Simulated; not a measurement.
# Se8Sr4Zn2, a composed functional: a self-consistent calculation at fixed positions

Program: an electronic-structure code (development build), plane waves with its own PAW datasets. The cell is a known structure type with other elements put in, then strained and with its atoms displaced. It was generated, and needn't be a real material.

## Input

Lengths are in Å, energies in eV and positions fractional. Keys for the starting density, mixing and convergence are left out.

```yaml
crystal:
  lattice:
    - [-9.658615, -0.183574, -0.272633]
    - [0.004136, -5.023568, 3.603826]
    - [0.192333, 5.162425, 3.801366]
  atoms:
    - { symbol: Se, position: [0.440788, 0.10638, 0.600926] }
    - { symbol: Se, position: [0.581108, 0.576359, 0.108941] }
    - { symbol: Se, position: [0.061178, 0.132143, 0.593061] }
    - { symbol: Se, position: [0.932678, 0.593274, 0.156994] }
    - { symbol: Sr, position: [0.74936, 0.39415, 0.798722] }
    - { symbol: Sr, position: [0.228628, 0.710387, 0.366823] }
    - { symbol: Se, position: [0.752359, 0.894399, 0.713461] }
    - { symbol: Se, position: [0.242759, 0.681006, 0.864441] }
    - { symbol: Zn, position: [0.727447, 0.764224, 0.329322] }
    - { symbol: Zn, position: [0.248561, 0.315614, 0.796111] }
    - { symbol: Se, position: [0.764059, 0.085396, 0.247113] }
    - { symbol: Se, position: [0.228147, 0.267006, 0.096037] }
    - { symbol: Sr, position: [0.014838, 0.994474, 0.02937] }
    - { symbol: Sr, position: [0.484747, 0.975763, 0.022223] }
kpoints:
  mp_grid: { grid: [2, 3, 3], shift: [0.0, 0.0, 0.0] }
magnetization:
  spin_polarized: false
scf:
  occupations: { method: gaussian, width: 0.0416 }
  lower_state_search: "off"
hamiltonian:
  pseudopotentials: { kind: paw }
  xc: { exchange: r2scan, correlation: pbe }
basis:
  ecutwfc: 500
```

## Result

- Free energy: -64703.8730 eV per cell, -4621.7052 eV per atom (its zero depends on the PAW datasets)
- Energy extrapolated to zero smearing: -64703.8673 eV per cell
- Valence electrons: 192
- k-points at the start of the run: 10
- Spin: not polarised

Electrons near each atom are the smooth valence density's integral over a sphere (radii in Å: Se 1.40, Sr 1.40, Zn 1.40). The spheres may overlap, only waves up to 11 Å⁻¹ are summed, and the values aren't ionic charges.

| Atom | Electrons |
|---|---|
| Se 1 | 15.01 |
| Se 2 | 15.49 |
| Se 3 | 15.06 |
| Se 4 | 15.12 |
| Sr 5 | 8.13 |
| Sr 6 | 8.07 |
| Se 7 | 15.08 |
| Se 8 | 15.30 |
| Zn 9 | 12.11 |
| Zn 10 | 12.18 |
| Se 11 | 15.11 |
| Se 12 | 15.50 |
| Sr 13 | 8.20 |
| Sr 14 | 8.09 |

Long-wave Fourier components of the smooth valence density, as its integral over the cell times exp(-iG·r), in electrons:

| h k l | d, Å | Re | Im |
|---|---|---|---|
| 1 0 0 | 9.643 | 4.59 | 0.79 |
| 0 0 1 | 6.088 | 24.6 | -2.35 |
| 0 1 0 | 5.880 | 16.4 | 0.36 |
| 1 0 -1 | 5.308 | -25.3 | -3.97 |
| 0 1 -1 | 5.088 | -44.1 | -5.82 |
| 1 -1 0 | 5.070 | 23.2 | 14.9 |
| 1 0 1 | 5.002 | 23.6 | -13.5 |
| 1 1 0 | 4.972 | -24.7 | 8.30 |
| 2 0 0 | 4.822 | -37.5 | -8.72 |
| 1 1 -1 | 4.568 | 5.80 | -3.85 |
| 1 -1 1 | 4.434 | 0.91 | -2.43 |
| 2 0 -1 | 3.907 | -3.93 | 3.53 |
| 2 -1 0 | 3.769 | 6.07 | 12.3 |
| 0 1 1 | 3.696 | -12.4 | 19.1 |

This state isn't known to be the ground state.
